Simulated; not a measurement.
# Bi4Pt6S4, a composed functional: a self-consistent calculation at fixed positions

Program: an electronic-structure code (development build), plane waves with its own PAW datasets. The cell is disordered. It was generated, and needn't be a real material.

## Input

Lengths are in Å, energies in eV and positions fractional. Keys for the starting density, mixing and convergence are left out.

```yaml
crystal:
  lattice:
    - [7.495228, 1.60399, -0.670061]
    - [0.82533, 6.833375, 0.230251]
    - [0.367191, -0.096444, 5.993371]
  atoms:
    - { symbol: Bi, position: [0.474462, 0.919285, 0.051367] }
    - { symbol: Bi, position: [0.718512, 0.169657, 0.925955] }
    - { symbol: Bi, position: [0.571587, 0.642329, 0.462615] }
    - { symbol: Bi, position: [0.599548, 0.143195, 0.417666] }
    - { symbol: Pt, position: [0.377597, 0.480115, 0.063912] }
    - { symbol: Pt, position: [0.239488, 0.55968, 0.60867] }
    - { symbol: Pt, position: [0.192083, 0.253615, 0.317147] }
    - { symbol: Pt, position: [0.837995, 0.750685, 0.754553] }
    - { symbol: Pt, position: [0.105224, 0.879927, 0.000582] }
    - { symbol: Pt, position: [0.003629, 0.96368, 0.454075] }
    - { symbol: S, position: [0.833651, 0.775649, 0.195374] }
    - { symbol: S, position: [0.88344, 0.338823, 0.609011] }
    - { symbol: S, position: [0.83959, 0.418714, 0.193712] }
    - { symbol: S, position: [0.315447, 0.968327, 0.639383] }
kpoints:
  mp_grid: { grid: [3, 3, 3], shift: [0.5, 0.5, 0.0] }
magnetization:
  spin_polarized: false
scf:
  occupations: { method: fermi_dirac }
  lower_state_search: "off"
hamiltonian:
  pseudopotentials: { kind: paw }
  xc: { exchange: r2scan, correlation: pbe }
basis:
  ecutwfc: 500
```

## Result

- Free energy: -128461.7766 eV per cell, -9175.8412 eV per atom (its zero depends on the PAW datasets)
- Energy extrapolated to zero smearing: -128461.6253 eV per cell
- Valence electrons: 192
- k-points at the start of the run: 14
- Spin: not polarised

Electrons near each atom are the smooth valence density's integral over a sphere (radii in Å: Bi 1.40, Pt 1.40, S 1.32). The spheres may overlap, only waves up to 11 Å⁻¹ are summed, and the values aren't ionic charges.

| Atom | Electrons |
|---|---|
| Bi 1 | 12.83 |
| Bi 2 | 12.81 |
| Bi 3 | 12.78 |
| Bi 4 | 12.78 |
| Pt 5 | 16.76 |
| Pt 6 | 16.69 |
| Pt 7 | 16.76 |
| Pt 8 | 16.82 |
| Pt 9 | 16.77 |
| Pt 10 | 16.83 |
| S 11 | 5.34 |
| S 12 | 5.26 |
| S 13 | 5.28 |
| S 14 | 5.29 |

Long-wave Fourier components of the smooth valence density, as its integral over the cell times exp(-iG·r), in electrons:

| h k l | d, Å | Re | Im |
|---|---|---|---|
| 1 0 0 | 7.282 | 2.29 | -7.99 |
| 0 1 0 | 6.519 | 12.0 | 12.7 |
| 0 0 1 | 5.998 | -6.53 | -9.01 |
| 1 1 0 | 5.889 | 15.2 | 24.3 |
| 1 0 -1 | 4.726 | 3.48 | -9.65 |
| 1 0 1 | 4.540 | -21.8 | 8.86 |
| 0 1 1 | 4.497 | -16.0 | 1.24 |
| 0 1 -1 | 4.336 | 29.4 | 9.88 |
| 1 -1 0 | 4.228 | 19.1 | 4.80 |
| 1 1 1 | 4.202 | -6.14 | 10.1 |
| 1 1 -1 | 4.202 | 19.9 | 1.85 |
| 2 1 0 | 3.730 | 12.7 | -5.47 |
| 2 0 0 | 3.641 | -7.64 | -4.05 |
| 1 -1 -1 | 3.536 | -17.4 | 3.40 |

This state isn't known to be the ground state.
